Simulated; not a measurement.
# O6Ti2Ba2, PBE +U: a self-consistent calculation at fixed positions

Program: an electronic-structure code (development build), plane waves with its own PAW datasets. The cell matches entry 1542189 of the Crystallography Open Database, at 0.961 times its volume per atom.

## Input

Lengths are in Å, energies in eV and positions fractional. Keys for the starting density, mixing and convergence are left out.

```yaml
crystal:
  lattice:
    - [4.02856023, 4.02856023, 0.0]
    - [0.0, 4.02856023, 4.02856023]
    - [4.02856023, 0.0, 4.02856023]
  atoms:
    - { symbol: O, position: [0.25, 0.75, 0.75] }
    - { symbol: O, position: [0.75, 0.25, 0.25] }
    - { symbol: O, position: [0.25, 0.75, 0.25] }
    - { symbol: O, position: [0.75, 0.25, 0.75] }
    - { symbol: O, position: [0.25, 0.25, 0.75] }
    - { symbol: O, position: [0.75, 0.75, 0.25] }
    - { symbol: Ti, position: [0.25, 0.25, 0.25], spin: 1.0 }
    - { symbol: Ti, position: [0.75, 0.75, 0.75], spin: 1.0 }
    - { symbol: Ba, position: [0.0, 0.0, 0.0] }
    - { symbol: Ba, position: [0.5, 0.5, 0.5] }
kpoints:
  mp_grid: { grid: [4, 4, 4], shift: [0.0, 0.0, 0.0] }
magnetization:
  spin_polarized: true
scf:
  occupations: { method: fermi_dirac }
hamiltonian:
  pseudopotentials: { kind: paw }
  xc: pbe
  hubbard:
    projectors: all-electron-ortho-atomic
    sites: [{ species: Ti, l: d, u_eff: 4.16 }]
basis:
  ecutwfc: 420
```

## Result

- Free energy: -20281.9150 eV per cell, -2028.1915 eV per atom (its zero depends on the PAW datasets)
- Energy extrapolated to zero smearing: -20281.8719 eV per cell
- Valence electrons: 80
- k-points at the start of the run: 36 (the crystal's symmetry wasn't imposed)
- Spin: collinear
- Total spin moment of the cell: about 4.2 μB

Electrons near each atom are the smooth valence density's integral over a sphere (radii in Å: O 0.95, Ti 1.40, Ba 1.40). The spheres may overlap, only waves up to 11 Å⁻¹ are summed, and the values aren't ionic charges. The spin moments are the program's own, from other spheres that don't overlap.

| Atom | Electrons | Spin moment, μB |
|---|---|---|
| O 1 | 5.78 | 0.00 |
| O 2 | 5.78 | 0.00 |
| O 3 | 5.78 | 0.00 |
| O 4 | 5.78 | 0.00 |
| O 5 | 5.78 | 0.00 |
| O 6 | 5.78 | 0.00 |
| Ti 7 | 10.27 | 1.80 |
| Ti 8 | 10.27 | 1.80 |
| Ba 9 | 8.83 | 0.00 |
| Ba 10 | 8.83 | 0.00 |

Long-wave Fourier components of the smooth valence density, as its integral over the cell times exp(-iG·r), in electrons:

| h k l | d, Å | Re | Im |
|---|---|---|---|
| 0 1 1 | 4.029 | 3.91 | 0.00 |
| 1 0 1 | 4.029 | 3.91 | 0.00 |
| 1 1 0 | 4.029 | 3.91 | 0.00 |
| 0 1 -1 | 2.849 | 11.5 | 0.00 |
| 1 0 -1 | 2.849 | 11.5 | 0.00 |
| 1 1 2 | 2.849 | 11.5 | 0.00 |
| 1 2 1 | 2.849 | 11.5 | 0.00 |
| 1 -1 0 | 2.849 | 11.5 | 0.00 |
| 2 1 1 | 2.849 | 11.5 | 0.00 |
| 0 0 2 | 2.326 | -29.9 | 0.00 |
| 0 2 0 | 2.326 | -29.9 | 0.00 |
| 2 0 0 | 2.326 | -29.9 | 0.00 |
| 2 2 2 | 2.326 | -29.9 | 0.00 |
| 0 2 2 | 2.014 | 30.7 | 0.00 |

This state isn't known to be the ground state.
